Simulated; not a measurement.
# Ta2As4Cu2, PBE: a self-consistent calculation at fixed positions

Program: an electronic-structure code (development build), plane waves with its own PAW datasets. The cell is a known structure type with other elements put in, at an estimated volume. It was generated, and needn't be a real material.

## Input

Lengths are in Å, energies in eV and positions fractional. Keys for the starting density, mixing and convergence are left out.

```yaml
crystal:
  lattice:
    - [3.77937, 0.0, 0.0]
    - [0.0, 3.77937, 0.0]
    - [0.0, 0.0, 9.592294]
  atoms:
    - { symbol: Ta, position: [0.25, 0.25, 0.23803] }
    - { symbol: Ta, position: [0.75, 0.75, 0.76197] }
    - { symbol: As, position: [0.75, 0.25, 0.0] }
    - { symbol: As, position: [0.25, 0.75, 0.0] }
    - { symbol: As, position: [0.75, 0.75, 0.34006] }
    - { symbol: As, position: [0.25, 0.25, 0.65994] }
    - { symbol: Cu, position: [0.75, 0.25, 0.5] }
    - { symbol: Cu, position: [0.25, 0.75, 0.5] }
kpoints:
  mp_grid: { grid: [5, 5, 2], shift: [0.5, 0.5, 0.0] }
magnetization:
  spin_polarized: false
scf:
  occupations: { method: fermi_dirac }
  lower_state_search: "off"
hamiltonian:
  pseudopotentials: { kind: paw }
  xc: pbe
basis:
  ecutwfc: 420
```

## Result

- Free energy: -52538.4993 eV per cell, -6567.3124 eV per atom (its zero depends on the PAW datasets)
- Energy extrapolated to zero smearing: -52538.4050 eV per cell
- Valence electrons: 124
- k-points at the start of the run: 12
- Spin: not polarised

Electrons near each atom are the smooth valence density's integral over a sphere (radii in Å: Ta 1.40, As 1.40, Cu 1.40). The spheres may overlap, only waves up to 11 Å⁻¹ are summed, and the values aren't ionic charges.

| Atom | Electrons |
|---|---|
| Ta 1 | 10.97 |
| Ta 2 | 10.97 |
| As 3 | 14.15 |
| As 4 | 14.15 |
| As 5 | 14.35 |
| As 6 | 14.35 |
| Cu 7 | 18.90 |
| Cu 8 | 18.90 |

Long-wave Fourier components of the smooth valence density, as its integral over the cell times exp(-iG·r), in electrons:

| h k l | d, Å | Re | Im |
|---|---|---|---|
| 0 0 1 | 9.592 | -21.8 | 0.00 |
| 0 0 2 | 4.796 | 29.2 | 0.00 |
| 0 1 1 | 3.516 | 3.36 | 0.00 |
| 0 1 -1 | 3.516 | -3.36 | 0.00 |
| 1 0 1 | 3.516 | 3.36 | 0.00 |
| 1 0 -1 | 3.516 | -3.36 | 0.00 |
| 0 0 3 | 3.197 | 8.47 | 0.00 |
| 0 1 2 | 2.969 | -20.0 | 0.00 |
| 0 1 -2 | 2.969 | 20.0 | 0.00 |
| 1 0 2 | 2.969 | -20.0 | 0.00 |
| 1 0 -2 | 2.969 | 20.0 | 0.00 |
| 1 1 0 | 2.672 | 16.3 | 0.00 |
| 1 -1 0 | 2.672 | -16.3 | 0.00 |
| 1 1 1 | 2.574 | -0.10 | 0.00 |

This state isn't known to be the ground state.
